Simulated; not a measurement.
# Cd2Ca2Sb2, r2SCAN: a self-consistent calculation at fixed positions

Program: an electronic-structure code (development build), plane waves with its own PAW datasets. The cell is a known structure type with other elements put in, at an estimated volume. It was generated, and needn't be a real material.

## Input

Lengths are in Å, energies in eV and positions fractional. Keys for the starting density, mixing and convergence are left out.

```yaml
crystal:
  lattice:
    - [4.813798, 0.0, 0.0]
    - [0.0, 4.813798, 0.0]
    - [0.0, 0.0, 8.120573]
  atoms:
    - { symbol: Cd, position: [0.75, 0.25, 0.5] }
    - { symbol: Cd, position: [0.25, 0.75, 0.5] }
    - { symbol: Ca, position: [0.25, 0.25, 0.153] }
    - { symbol: Ca, position: [0.75, 0.75, 0.847] }
    - { symbol: Sb, position: [0.25, 0.25, 0.721] }
    - { symbol: Sb, position: [0.75, 0.75, 0.279] }
kpoints:
  mp_grid: { grid: [4, 4, 3], shift: [0.0, 0.0, 0.0] }
magnetization:
  spin_polarized: false
scf:
  occupations: { method: fermi_dirac, width: 0.0156 }
  lower_state_search: "off"
hamiltonian:
  pseudopotentials: { kind: paw }
  xc: r2scan
basis:
  ecutwfc: 500
```

## Result

- Free energy: -33180.6517 eV per cell, -5530.1086 eV per atom (its zero depends on the PAW datasets)
- Energy extrapolated to zero smearing: -33180.6492 eV per cell
- Valence electrons: 90
- k-points at the start of the run: 12
- Spin: not polarised

Electrons near each atom are the smooth valence density's integral over a sphere (radii in Å: Cd 1.40, Ca 1.40, Sb 1.40). The spheres may overlap, only waves up to 11 Å⁻¹ are summed, and the values aren't ionic charges.

| Atom | Electrons |
|---|---|
| Cd 1 | 18.73 |
| Cd 2 | 18.73 |
| Ca 3 | 8.27 |
| Ca 4 | 8.27 |
| Sb 5 | 13.11 |
| Sb 6 | 13.11 |

Long-wave Fourier components of the smooth valence density, as its integral over the cell times exp(-iG·r), in electrons:

| h k l | d, Å | Re | Im |
|---|---|---|---|
| 0 0 1 | 8.121 | -32.3 | 0.00 |
| 0 1 1 | 4.141 | 10.6 | 0.00 |
| 0 1 -1 | 4.141 | -10.6 | 0.00 |
| 1 0 1 | 4.141 | 10.6 | 0.00 |
| 1 0 -1 | 4.141 | -10.6 | 0.00 |
| 0 0 2 | 4.060 | 6.44 | 0.00 |
| 1 1 0 | 3.404 | -2.57 | 0.00 |
| 1 -1 0 | 3.404 | 2.57 | 0.00 |
| 1 1 1 | 3.139 | -31.0 | 0.00 |
| 1 1 -1 | 3.139 | -31.0 | 0.00 |
| 1 -1 1 | 3.139 | 31.0 | 0.00 |
| 1 -1 -1 | 3.139 | 31.0 | 0.00 |
| 0 1 2 | 3.104 | -17.2 | 0.00 |
| 0 1 -2 | 3.104 | 17.2 | 0.00 |

This state isn't known to be the ground state.
